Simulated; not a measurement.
# P2Si2, PBE: a self-consistent calculation at fixed positions

Program: an electronic-structure code (development build), plane waves with its own PAW datasets. The cell is a crystal's, with a point defect. It was generated, and needn't be a real material.

## Input

Lengths are in Å, energies in eV and positions fractional. Keys for the starting density, mixing and convergence are left out.

```yaml
crystal:
  lattice:
    - [-2.661575, -0.009619, 2.644524]
    - [2.654489, 0.00275, 2.637439]
    - [0.012369, 5.252728, -0.006869]
  atoms:
    - { symbol: P, position: [0.950347, 0.475145, 0.155981] }
    - { symbol: Si, position: [0.603001, 0.03728, 0.758889] }
    - { symbol: P, position: [0.042046, 0.979074, 0.007997] }
    - { symbol: Si, position: [0.547096, 0.495736, 0.501792] }
kpoints:
  mp_grid: { grid: [5, 5, 4], shift: [0.0, 0.0, 0.0] }
magnetization:
  spin_polarized: false
scf:
  occupations: { method: tetrahedron }
  lower_state_search: "off"
hamiltonian:
  pseudopotentials: { kind: paw }
  xc: pbe
basis:
  ecutwfc: 420
```

## Result

- Free energy: -2780.5268 eV per cell, -695.1317 eV per atom (its zero depends on the PAW datasets)
- Valence electrons: 18
- k-points at the start of the run: 51
- Spin: not polarised

Electrons near each atom are the smooth valence density's integral over a sphere (radii in Å: P 1.39, Si 1.40). The spheres may overlap, only waves up to 11 Å⁻¹ are summed, and the values aren't ionic charges.

| Atom | Electrons |
|---|---|
| P 1 | 5.05 |
| Si 2 | 3.73 |
| P 3 | 5.31 |
| Si 4 | 3.39 |

Long-wave Fourier components of the smooth valence density, as its integral over the cell times exp(-iG·r), in electrons:

| h k l | d, Å | Re | Im |
|---|---|---|---|
| 0 0 1 | 5.253 | 3.06 | -0.46 |
| 1 0 0 | 3.752 | 1.89 | 1.72 |
| 0 1 0 | 3.742 | -0.06 | -0.53 |
| 1 0 -1 | 3.061 | 4.10 | 2.06 |
| 0 1 1 | 3.050 | 2.00 | 2.57 |
| 1 0 1 | 3.046 | 3.47 | -2.85 |
| 0 1 -1 | 3.046 | 1.92 | -2.36 |
| 1 -1 0 | 2.658 | -0.06 | -0.62 |
| 1 1 0 | 2.641 | 0.36 | -0.38 |
| 0 0 2 | 2.626 | 0.81 | -1.29 |
| 1 -1 -1 | 2.376 | 0.30 | -0.57 |
| 1 -1 1 | 2.367 | -0.27 | 0.10 |
| 1 1 -1 | 2.362 | 0.73 | -0.58 |
| 1 1 1 | 2.357 | -0.54 | 0.17 |

This state isn't known to be the ground state.
